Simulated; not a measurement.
# NBrH4Pt3LuB, r2SCAN: a self-consistent calculation at fixed positions

Program: an electronic-structure code (development build), plane waves with its own PAW datasets. The cell is a stack of two films. It was generated, and needn't be a real material.

## Input

Lengths are in Å, energies in eV and positions fractional. Keys for the starting density, mixing and convergence are left out.

```yaml
crystal:
  lattice:
    - [4.020138, -0.104365, 0.055811]
    - [0.104365, -4.335744, 0.110384]
    - [0.123833, -0.24492, 9.507768]
  atoms:
    - { symbol: "N", position: [0.318535, 0.834395, 0.13833] }
    - { symbol: Br, position: [0.819331, 0.337872, 0.350697] }
    - { symbol: H, position: [0.471799, 0.982712, 0.200929] }
    - { symbol: H, position: [0.164435, 0.691797, 0.202297] }
    - { symbol: H, position: [0.462592, 0.68885, 0.075431] }
    - { symbol: H, position: [0.176404, 0.979747, 0.074972] }
    - { symbol: Pt, position: [0.559634, 0.50945, 0.586491] }
    - { symbol: Pt, position: [0.059445, 0.005045, 0.585134] }
    - { symbol: Pt, position: [0.557899, 0.004105, 0.821976] }
    - { symbol: Lu, position: [0.056195, 0.508273, 0.825362] }
    - { symbol: B, position: [0.560513, 0.009616, 0.586256] }
kpoints:
  mp_grid: { grid: [5, 4, 2], shift: [0.0, 0.0, 0.0] }
magnetization:
  spin_polarized: false
scf:
  occupations: { method: gaussian, width: 0.0135 }
  lower_state_search: "off"
hamiltonian:
  pseudopotentials: { kind: paw }
  xc: r2scan
basis:
  ecutwfc: 500
```

## Result

- Free energy: -55755.1814 eV per cell, -5068.6529 eV per atom (its zero depends on the PAW datasets)
- Energy extrapolated to zero smearing: -55755.1812 eV per cell
- Valence electrons: 98
- k-points at the start of the run: 22
- Spin: not polarised

Electrons near each atom are the smooth valence density's integral over a sphere (radii in Å: N 1.02, Br 1.40, H 0.66, Pt 1.40, Lu 1.40, B 1.15). The spheres may overlap, only waves up to 11 Å⁻¹ are summed, and the values aren't ionic charges.

| Atom | Electrons |
|---|---|
| N 1 | 5.56 |
| Br 2 | 6.15 |
| H 3 | 0.76 |
| H 4 | 0.87 |
| H 5 | 0.91 |
| H 6 | 0.95 |
| Pt 7 | 17.10 |
| Pt 8 | 17.25 |
| Pt 9 | 17.03 |
| Lu 10 | 22.76 |
| B 11 | 3.29 |

Long-wave Fourier components of the smooth valence density, as its integral over the cell times exp(-iG·r), in electrons:

| h k l | d, Å | Re | Im |
|---|---|---|---|
| 0 0 1 | 9.496 | -11.9 | 44.1 |
| 0 0 2 | 4.748 | -9.14 | -0.43 |
| 0 1 0 | 4.327 | -3.55 | 2.14 |
| 1 0 0 | 4.016 | 3.50 | -2.51 |
| 0 1 1 | 4.015 | -1.51 | 0.44 |
| 0 1 -1 | 3.865 | -1.42 | 10.0 |
| 1 0 1 | 3.732 | 2.27 | -2.15 |
| 1 0 -1 | 3.666 | 1.02 | -11.1 |
| 0 1 2 | 3.281 | 10.8 | -10.5 |
| 0 0 3 | 3.165 | -28.1 | 16.0 |
| 0 1 -2 | 3.121 | -1.59 | 10.2 |
| 1 0 2 | 3.105 | -8.16 | 10.3 |
| 1 0 -2 | 3.029 | 0.44 | -8.08 |
| 1 1 0 | 3.018 | -3.08 | -3.25 |

This state isn't known to be the ground state.
